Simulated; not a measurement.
# Hg16In16, r2SCAN: a self-consistent calculation at fixed positions

Program: an electronic-structure code (development build), plane waves with its own PAW datasets. The cell is a crystal's, with a point defect. It was generated, and needn't be a real material.

## Input

Lengths are in Å, energies in eV and positions fractional. Keys for the starting density, mixing and convergence are left out.

```yaml
crystal:
  lattice:
    - [9.106778, 1.032977, 4.423119]
    - [-1.819228, 7.315853, 4.398606]
    - [0.011512, -4.203124, 8.83949]
  atoms:
    - { symbol: Hg, position: [0.003105, 0.003238, 0.981228] }
    - { symbol: Hg, position: [0.245942, 0.259627, 0.769787] }
    - { symbol: Hg, position: [0.503277, 0.494244, 0.493212] }
    - { symbol: Hg, position: [0.509301, 0.481451, 0.01465] }
    - { symbol: Hg, position: [0.387703, 0.883761, 0.858432] }
    - { symbol: Hg, position: [0.758108, 0.747672, 0.225573] }
    - { symbol: Hg, position: [0.748787, 0.741984, 0.748972] }
    - { symbol: Hg, position: [0.619736, 0.110937, 0.618257] }
    - { symbol: Hg, position: [0.990922, 0.015137, 0.504295] }
    - { symbol: Hg, position: [0.878264, 0.381167, 0.370435] }
    - { symbol: Hg, position: [0.859485, 0.35167, 0.86805] }
    - { symbol: Hg, position: [0.247224, 0.231583, 0.267459] }
    - { symbol: Hg, position: [0.13481, 0.618959, 0.119977] }
    - { symbol: In, position: [0.130036, 0.626861, 0.628772] }
    - { symbol: Hg, position: [0.375343, 0.877601, 0.370039] }
    - { symbol: Hg, position: [0.637324, 0.12787, 0.120084] }
    - { symbol: In, position: [0.333535, 0.548466, 0.811668] }
    - { symbol: In, position: [0.556754, 0.832082, 0.58535] }
    - { symbol: In, position: [0.438024, 0.192041, 0.935953] }
    - { symbol: In, position: [0.794256, 0.05559, 0.324998] }
    - { symbol: In, position: [0.826663, 0.053119, 0.820506] }
    - { symbol: In, position: [0.695871, 0.431086, 0.684804] }
    - { symbol: In, position: [0.071734, 0.343973, 0.047311] }
    - { symbol: In, position: [0.060735, 0.302251, 0.561021] }
    - { symbol: In, position: [0.928178, 0.675209, 0.445214] }
    - { symbol: Hg, position: [0.937855, 0.692283, 0.934172] }
    - { symbol: In, position: [0.293797, 0.570017, 0.3161] }
    - { symbol: In, position: [0.195178, 0.921659, 0.201361] }
    - { symbol: In, position: [0.212051, 0.928182, 0.68655] }
    - { symbol: In, position: [0.562128, 0.819401, 0.061567] }
    - { symbol: In, position: [0.438415, 0.173225, 0.438184] }
    - { symbol: In, position: [0.674401, 0.448853, 0.179621] }
kpoints:
  mp_grid: { grid: [2, 2, 2], shift: [0.5, 0.0, 0.0] }
magnetization:
  spin_polarized: false
scf:
  occupations: { method: gaussian, width: 0.0168 }
  lower_state_search: "off"
hamiltonian:
  pseudopotentials: { kind: paw }
  xc: r2scan
basis:
  ecutwfc: 500
```

## Result

- Free energy: -311033.0725 eV per cell, -9719.7835 eV per atom (its zero depends on the PAW datasets)
- Energy extrapolated to zero smearing: -311033.0719 eV per cell
- Valence electrons: 528
- k-points at the start of the run: 4
- Spin: not polarised

Electrons near each atom are the smooth valence density's integral over a sphere (radii in Å: Hg 1.40, In 1.40). The spheres may overlap, only waves up to 11 Å⁻¹ are summed, and the values aren't ionic charges.

| Atom | Electrons |
|---|---|
| Hg 1 | 18.60 |
| Hg 2 | 18.63 |
| Hg 3 | 18.58 |
| Hg 4 | 18.65 |
| Hg 5 | 18.67 |
| Hg 6 | 18.60 |
| Hg 7 | 18.62 |
| Hg 8 | 18.67 |
| Hg 9 | 18.61 |
| Hg 10 | 18.60 |
| Hg 11 | 18.64 |
| Hg 12 | 18.61 |
| Hg 13 | 18.63 |
| In 14 | 11.39 |
| Hg 15 | 18.64 |
| Hg 16 | 18.63 |
| In 17 | 11.39 |
| In 18 | 11.49 |
| In 19 | 11.38 |
| In 20 | 11.37 |
| In 21 | 11.44 |
| In 22 | 11.38 |
| In 23 | 11.39 |
| In 24 | 11.40 |
| In 25 | 11.37 |
| Hg 26 | 18.60 |
| In 27 | 11.39 |
| In 28 | 11.37 |
| In 29 | 11.41 |
| In 30 | 11.38 |
| In 31 | 11.39 |
| In 32 | 11.43 |

Long-wave Fourier components of the smooth valence density, as the integral over the cell of the density times exp(-iG·r), in electrons:

| h k l | d, Å | Re | Im |
|---|---|---|---|
| 1 0 0 | 9.494 | -3.30 | 10.2 |
| 0 0 1 | 9.153 | 12.6 | 3.44 |
| 0 1 0 | 8.653 | 5.22 | -2.19 |
| 1 0 1 | 8.127 | 2.02 | 3.86 |
| 1 1 0 | 6.704 | -8.43 | -1.30 |
| 0 1 1 | 6.478 | -8.17 | 17.1 |
| 1 1 1 | 6.346 | 3.79 | 13.3 |
| 1 -1 0 | 6.125 | 0.48 | -5.54 |
| 0 1 -1 | 6.114 | -13.3 | 1.29 |
| 1 0 -1 | 5.687 | 13.5 | 2.61 |
| 1 -1 1 | 5.576 | 0.44 | 0.51 |
| 2 0 1 | 4.967 | -11.9 | 2.89 |
| 1 0 2 | 4.819 | 21.4 | 25.6 |
| 1 1 -1 | 4.793 | -6.95 | 16.4 |

This state isn't known to be the ground state.
